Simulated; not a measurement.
# HgSnCu2Se4, r2SCAN with spin-orbit coupling: a self-consistent calculation at fixed positions

Program: an electronic-structure code (development build), plane waves with its own PAW datasets. The cell is a known structure type with other elements put in, then strained and with its atoms displaced. It was generated, and needn't be a real material.

## Input

Lengths are in Å, energies in eV and positions fractional. Keys for the starting density, mixing and convergence are left out.

```yaml
crystal:
  lattice:
    - [-0.036952, 5.819441, 0.00843]
    - [5.89773, -0.036952, 0.066494]
    - [2.86568, 2.883041, -5.665277]
  atoms:
    - { symbol: Hg, position: [0.998575, 0.00289, 0.004179] }
    - { symbol: Sn, position: [0.498489, 0.513808, 0.002371] }
    - { symbol: Cu, position: [0.27074, 0.766151, 0.486856], spin: 1, spin_axis: [0.41098, 0.41347, -0.81249] }
    - { symbol: Cu, position: [0.724464, 0.250103, 0.503274], spin: 1, spin_axis: [0.41098, 0.41347, -0.81249] }
    - { symbol: Se, position: [0.617018, 0.616055, 0.258104] }
    - { symbol: Se, position: [0.382923, 0.87142, 0.746817] }
    - { symbol: Se, position: [0.14547, 0.131374, 0.260588] }
    - { symbol: Se, position: [0.88123, 0.378285, 0.731159] }
kpoints:
  mp_grid: { grid: [4, 4, 3], shift: [0.5, 0.5, 0.5] }
magnetization:
  noncollinear: true
  spin_orbit: true
scf:
  occupations: { method: fermi_dirac }
hamiltonian:
  pseudopotentials: { kind: paw_fr }
  xc: r2scan
basis:
  ecutwfc: 500
```

## Result

- Free energy: -54991.9742 eV per cell, -6873.9968 eV per atom (its zero depends on the PAW datasets)
- Energy extrapolated to zero smearing: -54991.9717 eV per cell
- Valence electrons: 136
- k-points at the start of the run: 48
- Spin: spinor wavefunctions, with every site's spin moment under 0.01 μB

Electrons near each atom are the smooth valence density's integral over a sphere (radii in Å: Hg 1.40, Sn 1.40, Cu 1.40, Se 1.40). The spheres may overlap, only waves up to 11 Å⁻¹ are summed, and the values aren't ionic charges.

| Atom | Electrons |
|---|---|
| Hg 1 | 18.69 |
| Sn 2 | 12.38 |
| Cu 3 | 18.50 |
| Cu 4 | 18.48 |
| Se 5 | 15.24 |
| Se 6 | 15.21 |
| Se 7 | 15.16 |
| Se 8 | 15.10 |

Long-wave Fourier components of the smooth valence density, as the integral over the cell of the density times exp(-iG·r), in electrons:

| h k l | d, Å | Re | Im |
|---|---|---|---|
| 0 0 1 | 5.702 | -9.67 | -1.74 |
| 0 1 0 | 5.287 | 6.03 | 0.01 |
| 0 1 1 | 5.190 | 5.16 | 2.08 |
| 1 0 0 | 5.190 | -1.29 | -1.60 |
| 1 0 1 | 5.177 | 6.05 | 0.91 |
| 1 -1 0 | 4.168 | -7.24 | -0.82 |
| 1 1 1 | 4.116 | -6.80 | 1.64 |
| 1 -1 1 | 3.387 | 51.1 | -42.9 |
| 1 1 0 | 3.366 | 50.7 | -48.3 |
| 1 -1 -1 | 3.343 | 54.9 | 49.1 |
| 1 1 2 | 3.309 | 53.6 | 44.6 |
| 0 1 -1 | 3.228 | 3.59 | 1.43 |
| 1 0 -1 | 3.187 | 11.1 | -1.73 |
| 1 0 2 | 3.178 | 7.11 | -0.59 |

This state isn't known to be the ground state.
